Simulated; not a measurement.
# F12Ta2Ag, a composed functional: a self-consistent calculation at fixed positions

Program: an electronic-structure code (development build), plane waves with its own PAW datasets. The cell is strained, with displaced atoms. It was generated, and needn't be a real material.

## Input

Lengths are in Å, energies in eV and positions fractional. Keys for the starting density, mixing and convergence are left out.

```yaml
crystal:
  lattice:
    - [9.223815, 0.005335, -0.065592]
    - [-1.400018, 2.949578, 4.610324]
    - [-0.175742, -2.645144, 4.591598]
  atoms:
    - { symbol: F, position: [0.137817, 0.741347, 0.239697] }
    - { symbol: F, position: [0.867988, 0.282564, 0.748566] }
    - { symbol: F, position: [0.206518, 0.285851, 0.626207] }
    - { symbol: F, position: [0.794218, 0.709495, 0.364017] }
    - { symbol: F, position: [0.433686, 0.731216, 0.283983] }
    - { symbol: F, position: [0.567897, 0.274299, 0.71535] }
    - { symbol: F, position: [0.366255, 0.261406, 0.203704] }
    - { symbol: F, position: [0.635026, 0.72413, 0.805898] }
    - { symbol: F, position: [0.082385, 0.257128, 0.189479] }
    - { symbol: F, position: [0.922721, 0.727736, 0.836316] }
    - { symbol: Ta, position: [0.265627, 0.510777, 0.219014] }
    - { symbol: Ta, position: [0.731989, 0.483713, 0.777411] }
    - { symbol: F, position: [0.273208, 0.723188, 0.820202] }
    - { symbol: F, position: [0.712755, 0.252019, 0.175682] }
    - { symbol: Ag, position: [0.000377, 0.986959, 0.998968] }
kpoints:
  mp_grid: { grid: [2, 4, 4], shift: [0.0, 0.5, 0.5] }
magnetization:
  spin_polarized: false
scf:
  occupations: { method: fermi_dirac, width: 0.017 }
  lower_state_search: "off"
hamiltonian:
  pseudopotentials: { kind: paw }
  xc: { exchange: r2scan, correlation: pbesol }
basis:
  ecutwfc: 500
```

## Result

- Free energy: -37271.4823 eV per cell, -2484.7655 eV per atom (its zero depends on the PAW datasets)
- Energy extrapolated to zero smearing: -37271.4708 eV per cell
- Valence electrons: 129
- k-points at the start of the run: 16
- Spin: not polarised

Electrons near each atom are the smooth valence density's integral over a sphere (radii in Å: F 0.96, Ta 1.40, Ag 1.40). The spheres may overlap, only waves up to 11 Å⁻¹ are summed, and the values aren't ionic charges.

| Atom | Electrons |
|---|---|
| F 1 | 6.78 |
| F 2 | 6.78 |
| F 3 | 6.77 |
| F 4 | 6.76 |
| F 5 | 6.77 |
| F 6 | 6.81 |
| F 7 | 6.75 |
| F 8 | 6.78 |
| F 9 | 6.78 |
| F 10 | 6.79 |
| Ta 11 | 11.92 |
| Ta 12 | 12.11 |
| F 13 | 6.76 |
| F 14 | 6.76 |
| Ag 15 | 17.89 |

Long-wave Fourier components of the smooth valence density, as its integral over the cell times exp(-iG·r), in electrons:

| h k l | d, Å | Re | Im |
|---|---|---|---|
| 1 0 0 | 8.889 | 15.9 | -0.45 |
| 0 1 0 | 4.853 | -12.9 | 0.86 |
| 1 -1 0 | 4.830 | 16.2 | -2.60 |
| 0 0 1 | 4.705 | 23.0 | -0.68 |
| 0 1 1 | 4.595 | 13.7 | 0.24 |
| 2 0 0 | 4.444 | -12.2 | -1.53 |
| 1 -1 -1 | 4.387 | -9.11 | -1.09 |
| 1 0 1 | 4.317 | -9.06 | 0.82 |
| 1 0 -1 | 4.015 | 40.2 | 0.03 |
| 1 1 0 | 3.853 | 16.6 | 1.08 |
| 1 1 1 | 3.832 | 36.9 | 3.42 |
| 2 -1 0 | 3.819 | 37.9 | -1.94 |
| 2 -1 -1 | 3.495 | 18.6 | -0.70 |
| 2 0 1 | 3.382 | 16.3 | -0.35 |

This state isn't known to be the ground state.
